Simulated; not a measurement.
# TmH2, r2SCAN: a self-consistent calculation at fixed positions

Program: an electronic-structure code (development build), plane waves with its own PAW datasets. The cell matches entry 9009047 of the Crystallography Open Database, at 0.990 times its volume per atom.

## Input

Lengths are in Å, energies in eV and positions fractional. Keys for the starting density, mixing and convergence are left out.

```yaml
crystal:
  lattice:
    - [0.0, 2.536213, 2.536213]
    - [2.536213, 0.0, 2.536213]
    - [2.536213, 2.536213, 0.0]
  atoms:
    - { symbol: Tm, position: [0.0, 0.0, 0.0] }
    - { symbol: H, position: [0.25, 0.25, 0.25] }
    - { symbol: H, position: [0.75, 0.75, 0.75] }
kpoints:
  mp_grid: { grid: [6, 6, 6], shift: [0.0, 0.0, 0.0] }
magnetization:
  spin_polarized: false
scf:
  occupations: { method: methfessel_paxton, width: 0.2317 }
  lower_state_search: standard
hamiltonian:
  pseudopotentials: { kind: paw }
  xc: r2scan
basis:
  ecutwfc: 500
```

## Result

- Free energy: -12955.8340 eV per cell, -4318.6113 eV per atom (its zero depends on the PAW datasets)
- Energy extrapolated to zero smearing: -12955.8236 eV per cell
- Valence electrons: 25
- k-points at the start of the run: 16
- Spin: not polarised

Electrons near each atom are the smooth valence density's integral over a sphere (radii in Å: Tm 1.40, H 0.66). The spheres may overlap, only waves up to 11 Å⁻¹ are summed, and the values aren't ionic charges.

| Atom | Electrons |
|---|---|
| Tm 1 | 20.94 |
| H 2 | 0.72 |
| H 3 | 0.72 |

Long-wave Fourier components of the smooth valence density, as its integral over the cell times exp(-iG·r), in electrons:

| h k l | d, Å | Re | Im |
|---|---|---|---|
| 0 0 1 | 2.929 | 15.6 | 0.00 |
| 0 1 0 | 2.929 | 15.6 | 0.00 |
| 1 0 0 | 2.929 | 15.6 | 0.00 |
| 1 1 1 | 2.929 | 15.6 | 0.00 |
| 0 1 1 | 2.536 | 12.8 | 0.00 |
| 1 0 1 | 2.536 | 12.8 | 0.00 |
| 1 1 0 | 2.536 | 12.8 | 0.00 |
| 1 2 1 | 1.793 | 11.2 | 0.00 |
| 2 1 1 | 1.793 | 11.2 | 0.00 |
| 0 1 -1 | 1.793 | 11.2 | 0.00 |
| 1 0 -1 | 1.793 | 11.2 | 0.00 |
| 1 1 2 | 1.793 | 11.2 | 0.00 |
| 1 -1 0 | 1.793 | 11.2 | 0.00 |
| 0 1 2 | 1.529 | 8.40 | 0.00 |

This state isn't known to be the ground state.
